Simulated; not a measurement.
# F8Ag2K2, LDA with spin-orbit coupling: a self-consistent calculation at fixed positions

Program: an electronic-structure code (development build), plane waves with its own PAW datasets. The cell is a crystal's, with a point defect. It was generated, and needn't be a real material.

## Input

Lengths are in Å, energies in eV and positions fractional. Keys for the starting density, mixing and convergence are left out.

```yaml
crystal:
  lattice:
    - [-0.263621, 5.602973, -0.000103]
    - [6.118215, -0.263621, 0.127464]
    - [2.80137, 2.669777, -6.02733]
  atoms:
    - { symbol: F, position: [0.502446, 0.990996, 0.003983] }
    - { symbol: Ag, position: [0.004131, 0.506043, 0.991602] }
    - { symbol: K, position: [0.248917, 0.26073, 0.503755] }
    - { symbol: K, position: [0.736336, 0.748229, 0.502723] }
    - { symbol: Ag, position: [0.769984, 0.288227, 0.759458] }
    - { symbol: F, position: [0.269205, 0.453101, 0.775895] }
    - { symbol: F, position: [0.46476, 0.932152, 0.773528] }
    - { symbol: F, position: [0.933918, 0.781914, 0.780354] }
    - { symbol: F, position: [0.729001, 0.544992, 0.226769] }
    - { symbol: F, position: [0.236412, 0.719093, 0.223411] }
    - { symbol: F, position: [0.03833, 0.220521, 0.227189] }
    - { symbol: F, position: [0.547841, 0.056769, 0.228618] }
kpoints:
  mp_grid: { grid: [4, 3, 3], shift: [0.0, 0.5, 0.0] }
magnetization:
  noncollinear: true
  spin_orbit: true
scf:
  occupations: { method: fermi_dirac }
hamiltonian:
  pseudopotentials: { kind: paw_fr }
  xc: lda
basis:
  ecutwfc: 420
```

## Result

- Free energy: -24253.6998 eV per cell, -2021.1417 eV per atom (its zero depends on the PAW datasets)
- Energy extrapolated to zero smearing: -24253.5656 eV per cell
- Valence electrons: 112
- k-points at the start of the run: 19
- Spin: spinor wavefunctions, with every site's spin moment under 0.01 μB

Electrons near each atom are the smooth valence density's integral over a sphere (radii in Å: F 0.96, Ag 1.40, K 1.40). The spheres may overlap, only waves up to 11 Å⁻¹ are summed, and the values aren't ionic charges.

| Atom | Electrons |
|---|---|
| F 1 | 6.47 |
| Ag 2 | 18.40 |
| K 3 | 7.85 |
| K 4 | 7.85 |
| Ag 5 | 17.89 |
| F 6 | 6.68 |
| F 7 | 6.51 |
| F 8 | 6.60 |
| F 9 | 6.62 |
| F 10 | 6.50 |
| F 11 | 6.58 |
| F 12 | 6.48 |

Long-wave Fourier components of the smooth valence density, as its integral over the cell times exp(-iG·r), in electrons:

| h k l | d, Å | Re | Im |
|---|---|---|---|
| 0 0 1 | 6.087 | 16.6 | 11.0 |
| 0 1 0 | 5.543 | -13.5 | -8.11 |
| 0 1 1 | 5.362 | -1.21 | -2.27 |
| 1 0 0 | 5.083 | 9.71 | 10.7 |
| 1 0 1 | 5.072 | 0.01 | 1.80 |
| 1 -1 0 | 4.316 | -30.6 | 1.67 |
| 1 1 1 | 3.945 | -17.8 | 7.01 |
| 1 -1 1 | 3.567 | -32.5 | -7.95 |
| 1 -1 -1 | 3.476 | -32.2 | 6.76 |
| 0 1 -1 | 3.445 | -14.2 | 4.27 |
| 1 1 0 | 3.355 | -24.2 | -2.97 |
| 0 1 2 | 3.315 | -6.20 | 6.75 |
| 1 0 -1 | 3.288 | 16.6 | -1.76 |
| 1 0 2 | 3.279 | 6.29 | -7.44 |

A later search on this cell and these settings reached a lower state, so the state above isn't the ground state.
